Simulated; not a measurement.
# La4Ga4Sn4, PBE: a self-consistent calculation at fixed positions

Program: an electronic-structure code (development build), plane waves with its own PAW datasets. The cell is a known structure type with other elements put in, then strained and with its atoms displaced. It was generated, and needn't be a real material.

## Input

Lengths are in Å, energies in eV and positions fractional. Keys for the starting density, mixing and convergence are left out.

```yaml
crystal:
  lattice:
    - [4.484972, -0.012478, -0.013854]
    - [-2.253292, 3.916869, 0.013225]
    - [-0.055322, 0.029042, 17.685249]
  atoms:
    - { symbol: La, position: [0.953908, 0.995444, 0.012336] }
    - { symbol: La, position: [0.020643, 0.998995, 0.493343] }
    - { symbol: La, position: [0.984959, 0.962669, 0.24982] }
    - { symbol: La, position: [0.023128, 0.009052, 0.746895] }
    - { symbol: Ga, position: [0.676999, 0.352327, 0.161491] }
    - { symbol: Ga, position: [0.371168, 0.677672, 0.668729] }
    - { symbol: Ga, position: [0.660922, 0.345467, 0.342406] }
    - { symbol: Ga, position: [0.343139, 0.659966, 0.837093] }
    - { symbol: Sn, position: [0.305949, 0.682247, 0.112688] }
    - { symbol: Sn, position: [0.712982, 0.331407, 0.625783] }
    - { symbol: Sn, position: [0.344618, 0.698442, 0.378506] }
    - { symbol: Sn, position: [0.646304, 0.365095, 0.87158] }
kpoints:
  mp_grid: { grid: [5, 5, 1], shift: [0.5, 0.5, 0.0] }
magnetization:
  spin_polarized: false
scf:
  occupations: { method: fermi_dirac }
  lower_state_search: "off"
hamiltonian:
  pseudopotentials: { kind: paw }
  xc: pbe
basis:
  ecutwfc: 420
```

## Result

- Free energy: -64235.3853 eV per cell, -5352.9488 eV per atom (its zero depends on the PAW datasets)
- Energy extrapolated to zero smearing: -64235.2777 eV per cell
- Valence electrons: 152
- k-points at the start of the run: 13
- Spin: not polarised

Electrons near each atom are the smooth valence density's integral over a sphere (radii in Å: La 1.40, Ga 1.40, Sn 1.40). The spheres may overlap, only waves up to 11 Å⁻¹ are summed, and the values aren't ionic charges.

| Atom | Electrons |
|---|---|
| La 1 | 8.20 |
| La 2 | 8.17 |
| La 3 | 8.35 |
| La 4 | 8.39 |
| Ga 5 | 12.15 |
| Ga 6 | 12.19 |
| Ga 7 | 12.17 |
| Ga 8 | 12.21 |
| Sn 9 | 12.46 |
| Sn 10 | 12.39 |
| Sn 11 | 12.44 |
| Sn 12 | 12.40 |

Long-wave Fourier components of the smooth valence density, as its integral over the cell times exp(-iG·r), in electrons:

| h k l | d, Å | Re | Im |
|---|---|---|---|
| 0 0 1 | 17.685 | 0.27 | 0.50 |
| 0 0 2 | 8.842 | -20.8 | -0.25 |
| 0 0 3 | 5.895 | 1.40 | -8.61 |
| 0 0 4 | 4.421 | -40.8 | -1.88 |
| 0 1 0 | 3.911 | -17.9 | 4.81 |
| 1 -1 0 | 3.900 | -16.3 | -1.87 |
| 1 0 0 | 3.881 | -17.5 | 2.59 |
| 0 1 1 | 3.821 | -6.86 | -0.93 |
| 0 1 -1 | 3.816 | 1.31 | 3.83 |
| 1 -1 -1 | 3.814 | 12.5 | -1.90 |
| 1 -1 1 | 3.803 | -8.77 | 2.51 |
| 1 0 -1 | 3.794 | -6.55 | 2.32 |
| 1 0 1 | 3.788 | 5.91 | -4.03 |
| 0 1 2 | 3.581 | 8.05 | -2.56 |

This state isn't known to be the ground state.
